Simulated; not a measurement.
# Al8As7, r2SCAN: a self-consistent calculation at fixed positions

Program: an electronic-structure code (development build), plane waves with its own PAW datasets. The cell is a crystal's, with a point defect. It was generated, and needn't be a real material.

## Input

Lengths are in Å, energies in eV and positions fractional. Keys for the starting density, mixing and convergence are left out.

```yaml
crystal:
  lattice:
    - [0.0, 5.69847565, 5.69847565]
    - [5.69847565, 0.0, 5.69847565]
    - [5.69847565, 5.69847565, 0.0]
  atoms:
    - { symbol: Al, position: [0.0, 0.0, 0.0] }
    - { symbol: Al, position: [0.0, 0.0, 0.5] }
    - { symbol: Al, position: [0.0, 0.5, 0.0] }
    - { symbol: Al, position: [0.0, 0.5, 0.5], spin: 0.25 }
    - { symbol: Al, position: [0.5, 0.0, 0.0] }
    - { symbol: Al, position: [0.5, 0.0, 0.5], spin: 0.25 }
    - { symbol: Al, position: [0.5, 0.5, 0.0], spin: 0.25 }
    - { symbol: Al, position: [0.5, 0.5, 0.5], spin: 0.25 }
    - { symbol: As, position: [0.125, 0.125, 0.125] }
    - { symbol: As, position: [0.125, 0.125, 0.625] }
    - { symbol: As, position: [0.125, 0.625, 0.125] }
    - { symbol: As, position: [0.125, 0.625, 0.625] }
    - { symbol: As, position: [0.625, 0.125, 0.125] }
    - { symbol: As, position: [0.625, 0.125, 0.625] }
    - { symbol: As, position: [0.625, 0.625, 0.125] }
kpoints:
  mp_grid: { grid: [3, 3, 3], shift: [0.0, 0.0, 0.0] }
magnetization:
  spin_polarized: true
scf:
  occupations: { method: fermi_dirac, width: 0.0781 }
hamiltonian:
  pseudopotentials: { kind: paw }
  xc: r2scan
basis:
  ecutwfc: 500
```

## Result

- Free energy: -38380.9559 eV per cell, -2558.7304 eV per atom (its zero depends on the PAW datasets)
- Energy extrapolated to zero smearing: -38380.9396 eV per cell
- Valence electrons: 129
- k-points at the start of the run: 4
- Spin: collinear, with every site's spin moment under 0.01 μB

Electrons near each atom are the smooth valence density's integral over a sphere (radii in Å: Al 1.40, As 1.40). The spheres may overlap, only waves up to 11 Å⁻¹ are summed, and the values aren't ionic charges.

| Atom | Electrons |
|---|---|
| Al 1 | 2.14 |
| Al 2 | 2.14 |
| Al 3 | 2.14 |
| Al 4 | 1.98 |
| Al 5 | 2.14 |
| Al 6 | 1.98 |
| Al 7 | 1.98 |
| Al 8 | 1.98 |
| As 9 | 14.35 |
| As 10 | 14.32 |
| As 11 | 14.32 |
| As 12 | 14.32 |
| As 13 | 14.32 |
| As 14 | 14.32 |
| As 15 | 14.32 |

Long-wave Fourier components of the smooth valence density, as its integral over the cell times exp(-iG·r), in electrons:

| h k l | d, Å | Re | Im |
|---|---|---|---|
| 0 0 1 | 6.580 | 9.63 | -9.64 |
| 0 1 0 | 6.580 | 9.63 | -9.64 |
| 1 0 0 | 6.580 | 9.63 | -9.64 |
| 1 1 1 | 6.580 | -9.63 | -9.64 |
| 0 1 1 | 5.699 | 0.00 | 13.2 |
| 1 0 1 | 5.699 | 0.00 | 13.2 |
| 1 1 0 | 5.699 | 0.00 | 13.2 |
| 0 1 -1 | 4.029 | -11.8 | 0.00 |
| 1 0 -1 | 4.029 | -11.8 | 0.00 |
| 1 1 2 | 4.029 | 11.8 | 0.00 |
| 1 2 1 | 4.029 | 11.8 | 0.00 |
| 1 -1 0 | 4.029 | -11.8 | 0.00 |
| 2 1 1 | 4.029 | 11.8 | 0.00 |
| 1 1 -1 | 3.436 | 7.71 | -7.78 |

This state isn't known to be the ground state.
